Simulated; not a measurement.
# CeSb2O6H2, PBE: a self-consistent calculation at fixed positions

Program: an electronic-structure code (development build), plane waves with its own PAW datasets. The cell is a known structure type with other elements put in, then strained and with its atoms displaced. It was generated, and needn't be a real material.

## Input

Lengths are in Å, energies in eV and positions fractional. Keys for the starting density, mixing and convergence are left out.

```yaml
crystal:
  lattice:
    - [2.968136, 5.281457, -0.030181]
    - [-3.01943, 5.311072, 0.032715]
    - [-0.062055, 0.001443, 6.03239]
  atoms:
    - { symbol: Ce, position: [0.99871, 0.992656, 0.507277] }
    - { symbol: Sb, position: [0.666635, 0.664407, 0.197351] }
    - { symbol: Sb, position: [0.328439, 0.328605, 0.802909] }
    - { symbol: O, position: [0.81437, 0.815178, 0.279997] }
    - { symbol: O, position: [0.373643, 0.810694, 0.270931] }
    - { symbol: O, position: [0.819916, 0.379486, 0.275275] }
    - { symbol: O, position: [0.632366, 0.190083, 0.718928] }
    - { symbol: O, position: [0.191668, 0.188986, 0.722257] }
    - { symbol: O, position: [0.181917, 0.627332, 0.731239] }
    - { symbol: H, position: [0.675681, 0.662942, 0.944904] }
    - { symbol: H, position: [0.330394, 0.346206, 0.060101] }
kpoints:
  mp_grid: { grid: [4, 4, 3], shift: [0.5, 0.0, 0.0] }
magnetization:
  spin_polarized: false
scf:
  occupations: { method: fermi_dirac }
  lower_state_search: "off"
hamiltonian:
  pseudopotentials: { kind: paw }
  xc: pbe
basis:
  ecutwfc: 420
```

## Result

- Free energy: -22967.6287 eV per cell, -2087.9662 eV per atom (its zero depends on the PAW datasets)
- Energy extrapolated to zero smearing: -22967.6269 eV per cell
- Valence electrons: 80
- k-points at the start of the run: 24
- Spin: not polarised

Electrons near each atom are the smooth valence density's integral over a sphere (radii in Å: Ce 1.40, Sb 1.40, O 0.95, H 0.66). The spheres may overlap, only waves up to 11 Å⁻¹ are summed, and the values aren't ionic charges.

| Atom | Electrons |
|---|---|
| Ce 1 | 9.12 |
| Sb 2 | 16.76 |
| Sb 3 | 16.64 |
| O 4 | 5.93 |
| O 5 | 6.02 |
| O 6 | 6.09 |
| O 7 | 5.92 |
| O 8 | 6.11 |
| O 9 | 6.00 |
| H 10 | 0.79 |
| H 11 | 0.76 |

Long-wave Fourier components of the smooth valence density, as its integral over the cell times exp(-iG·r), in electrons:

| h k l | d, Å | Re | Im |
|---|---|---|---|
| 0 0 1 | 6.031 | -4.47 | 0.32 |
| 1 1 0 | 5.296 | -4.46 | 0.06 |
| 0 1 0 | 5.234 | -4.00 | 0.26 |
| 1 0 0 | 5.190 | -2.97 | -0.04 |
| 0 1 1 | 3.989 | 17.5 | 0.71 |
| 1 1 1 | 3.980 | -39.0 | -0.75 |
| 1 1 -1 | 3.979 | 17.7 | -0.47 |
| 1 0 -1 | 3.969 | -38.9 | -1.16 |
| 0 1 -1 | 3.917 | -39.2 | -0.63 |
| 1 0 1 | 3.900 | 17.5 | -0.06 |
| 1 2 0 | 3.054 | 16.0 | 2.02 |
| 2 1 0 | 3.028 | 15.5 | 1.62 |
| 0 0 2 | 3.016 | -34.2 | -0.50 |
| 1 -1 0 | 2.993 | 15.4 | -0.33 |

This state isn't known to be the ground state.
